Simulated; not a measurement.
# Ti4O6, PBE: a self-consistent calculation at fixed positions

Program: an electronic-structure code (development build), plane waves with its own PAW datasets. The cell matches entry 1010582 of the Crystallography Open Database, at 1.000 times its volume per atom.

## Input

Lengths are in Å, energies in eV and positions fractional. Keys for the starting density, mixing and convergence are left out.

```yaml
crystal:
  lattice:
    - [5.42, 0.0, 0.0]
    - [2.96542, 4.53682, 0.0]
    - [2.96542, 1.6044, 4.24365]
  atoms:
    - { symbol: Ti, position: [0.1, 0.1, 0.1] }
    - { symbol: Ti, position: [0.4, 0.4, 0.4] }
    - { symbol: Ti, position: [0.9, 0.9, 0.9] }
    - { symbol: Ti, position: [0.6, 0.6, 0.6] }
    - { symbol: O, position: [0.7, 0.8, 0.25] }
    - { symbol: O, position: [0.25, 0.7, 0.8] }
    - { symbol: O, position: [0.8, 0.25, 0.7] }
    - { symbol: O, position: [0.3, 0.2, 0.75] }
    - { symbol: O, position: [0.75, 0.3, 0.2] }
    - { symbol: O, position: [0.2, 0.75, 0.3] }
kpoints:
  mp_grid: { grid: [4, 4, 4], shift: [0.5, 0.5, 0.5] }
magnetization:
  spin_polarized: false
scf:
  occupations: { method: fermi_dirac }
  lower_state_search: "off"
hamiltonian:
  pseudopotentials: { kind: paw }
  xc: pbe
basis:
  ecutwfc: 420
```

## Result

- Free energy: -13386.5840 eV per cell, -1338.6584 eV per atom (its zero depends on the PAW datasets)
- Energy extrapolated to zero smearing: -13386.5474 eV per cell
- Valence electrons: 84
- k-points at the start of the run: 10
- Spin: not polarised

Electrons near each atom are the smooth valence density's integral over a sphere (radii in Å: Ti 1.40, O 0.95). The spheres may overlap, only waves up to 11 Å⁻¹ are summed, and the values aren't ionic charges.

| Atom | Electrons |
|---|---|
| Ti 1 | 15.63 |
| Ti 2 | 15.63 |
| Ti 3 | 15.63 |
| Ti 4 | 15.63 |
| O 5 | 6.38 |
| O 6 | 6.38 |
| O 7 | 6.38 |
| O 8 | 6.38 |
| O 9 | 6.38 |
| O 10 | 6.38 |

Long-wave Fourier components of the smooth valence density, as its integral over the cell times exp(-iG·r), in electrons:

| h k l | d, Å | Re | Im |
|---|---|---|---|
| 0 1 1 | 3.732 | 19.7 | 0.00 |
| 1 0 1 | 3.732 | 19.7 | 0.00 |
| 1 1 0 | 3.732 | 19.7 | 0.00 |
| 1 1 2 | 2.704 | -29.3 | 0.00 |
| 1 2 1 | 2.704 | -29.3 | 0.00 |
| 2 1 1 | 2.704 | -29.3 | 0.00 |
| 0 1 -1 | 2.579 | 17.4 | 0.00 |
| 1 0 -1 | 2.579 | 17.4 | 0.00 |
| 1 -1 0 | 2.579 | 17.4 | 0.00 |
| 2 2 2 | 2.264 | -40.3 | 0.00 |
| 0 2 1 | 2.241 | 8.65 | 0.00 |
| 1 0 2 | 2.241 | 8.65 | 0.00 |
| 0 1 2 | 2.241 | -8.65 | 0.00 |
| 1 2 0 | 2.241 | -8.65 | 0.00 |

This state isn't known to be the ground state.
